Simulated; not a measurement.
# O2LiCr, BLYP with spin-orbit coupling: a self-consistent calculation at fixed positions

Program: an electronic-structure code (development build), plane waves with its own PAW datasets. The cell matches entry 1532839 of the Crystallography Open Database, at 1.022 times its volume per atom.

## Input

Lengths are in Å, energies in eV and positions fractional. Keys for the starting density, mixing and convergence are left out.

```yaml
crystal:
  lattice:
    - [2.922008, 0.0, 0.0]
    - [-1.461004, 2.530534, 0.0]
    - [0.0, -1.687019, 4.845206]
  atoms:
    - { symbol: O, position: [0.2416, 0.4832, 0.7248] }
    - { symbol: O, position: [0.7584, 0.5168, 0.2752] }
    - { symbol: Li, position: [0.0, 0.0, 0.0] }
    - { symbol: Cr, position: [0.5, 0.0, 0.5] }
kpoints:
  mp_grid: { grid: [7, 7, 4], shift: [0.0, 0.5, 0.0] }
magnetization:
  noncollinear: true
  spin_orbit: true
scf:
  occupations: { method: fermi_dirac }
hamiltonian:
  pseudopotentials: { kind: paw_fr }
  xc: blyp
basis:
  ecutwfc: 420
```

## Result

- Free energy: -4731.2122 eV per cell, -1182.8031 eV per atom (its zero depends on the PAW datasets)
- Energy extrapolated to zero smearing: -4731.1464 eV per cell
- Valence electrons: 29
- k-points at the start of the run: 60
- Spin: spinor wavefunctions, with every site's spin moment under 0.01 μB

Electrons near each atom are the smooth valence density's integral over a sphere (radii in Å: O 0.95, Li 1.40, Cr 1.40). The spheres may overlap, only waves up to 11 Å⁻¹ are summed, and the values aren't ionic charges.

| Atom | Electrons |
|---|---|
| O 1 | 5.74 |
| O 2 | 5.74 |
| Li 3 | 3.20 |
| Cr 4 | 14.11 |

Long-wave Fourier components of the smooth valence density, as its integral over the cell times exp(-iG·r), in electrons:

| h k l | d, Å | Re | Im |
|---|---|---|---|
| 0 0 1 | 4.845 | -11.0 | 0.00 |
| 1 0 0 | 2.493 | -6.08 | 0.00 |
| 0 1 -1 | 2.493 | -6.08 | 0.00 |
| 1 -1 0 | 2.493 | -6.08 | 0.00 |
| 0 0 2 | 2.423 | 2.37 | 0.00 |
| 1 0 -1 | 2.390 | 2.08 | 0.00 |
| 0 1 0 | 2.390 | 2.08 | 0.00 |
| 1 -1 1 | 2.390 | 2.08 | 0.00 |
| 1 0 1 | 2.077 | 14.7 | 0.00 |
| 1 -1 -1 | 2.077 | 14.7 | 0.00 |
| 0 1 -2 | 2.077 | 14.7 | 0.00 |
| 0 1 1 | 1.909 | -3.38 | 0.00 |
| 1 0 -2 | 1.909 | -3.38 | 0.00 |
| 1 -1 2 | 1.909 | -3.38 | 0.00 |

A later search on this cell and these settings reached a state 240 meV per atom lower, so the state above isn't the ground state.
